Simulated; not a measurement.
# NdF3Rb, PBE +U with spin-orbit coupling: a self-consistent calculation at fixed positions

Program: an electronic-structure code (development build), plane waves with its own PAW datasets. The cell is a known structure type with other elements put in, at an estimated volume. It was generated, and needn't be a real material.

## Input

Lengths are in Å, energies in eV and positions fractional. Keys for the starting density, mixing and convergence are left out.

```yaml
crystal:
  lattice:
    - [5.08879145, 0.0, 0.0]
    - [0.0, 5.08879145, 0.0]
    - [0.0, 0.0, 5.08879145]
  atoms:
    - { symbol: Nd, position: [0.0, 0.0, 0.0] }
    - { symbol: F, position: [0.5, 0.0, 0.0] }
    - { symbol: F, position: [0.0, 0.5, 0.0] }
    - { symbol: F, position: [0.0, 0.0, 0.5] }
    - { symbol: Rb, position: [0.5, 0.5, 0.5] }
kpoints:
  mp_grid: { grid: [4, 4, 4], shift: [0.0, 0.0, 0.0] }
magnetization:
  noncollinear: true
  spin_orbit: true
scf:
  occupations: { method: gaussian, width: 0.0474 }
hamiltonian:
  pseudopotentials: { kind: paw_fr }
  xc: pbe
  hubbard:
    projectors: all-electron-ortho-atomic
    sites: [{ species: Nd, l: f, u_eff: 6.63 }]
basis:
  ecutwfc: 420
```

## Result

- Free energy: -13035.4082 eV per cell, -2607.0816 eV per atom (its zero depends on the PAW datasets)
- Energy extrapolated to zero smearing: -13035.4073 eV per cell
- Valence electrons: 44
- k-points at the start of the run: 36 (the crystal's symmetry wasn't imposed)
- Spin: spinor wavefunctions, with every site's spin moment under 0.01 μB

Electrons near each atom are the smooth valence density's integral over a sphere (radii in Å: Nd 1.40, F 0.96, Rb 1.40). The spheres may overlap, only waves up to 11 Å⁻¹ are summed, and the values aren't ionic charges.

| Atom | Electrons |
|---|---|
| Nd 1 | 11.62 |
| F 2 | 6.67 |
| F 3 | 6.67 |
| F 4 | 6.67 |
| Rb 5 | 7.41 |

Eigenvalues of the Hubbard occupation matrices (spin and orbital together):

- Nd 1 4f: 0.00 0.00 0.00 0.00 0.01 0.01 0.01 0.01 0.01 0.01 0.98 0.98 1.00 1.00

Long-wave Fourier components of the smooth valence density, as its integral over the cell times exp(-iG·r), in electrons:

| h k l | d, Å | Re | Im |
|---|---|---|---|
| 0 0 1 | 5.089 | 10.5 | 0.00 |
| 0 1 0 | 5.089 | 10.5 | 0.00 |
| 1 0 0 | 5.089 | 10.5 | 0.00 |
| 0 1 1 | 3.598 | 7.22 | 0.00 |
| 0 1 -1 | 3.598 | 7.21 | 0.00 |
| 1 0 1 | 3.598 | 7.22 | 0.00 |
| 1 0 -1 | 3.598 | 7.21 | 0.00 |
| 1 1 0 | 3.598 | 7.22 | 0.00 |
| 1 -1 0 | 3.598 | 7.21 | 0.00 |
| 1 1 1 | 2.938 | -13.9 | 0.00 |
| 1 1 -1 | 2.938 | -13.9 | 0.00 |
| 1 -1 1 | 2.938 | -13.9 | 0.00 |
| 1 -1 -1 | 2.938 | -13.9 | 0.00 |
| 0 0 2 | 2.544 | 23.8 | 0.00 |

A later search on this cell and these settings reached a state 508 meV per atom lower, so the state above isn't the ground state. An open f shell has many self-consistent states, and a run often ends in a higher one.
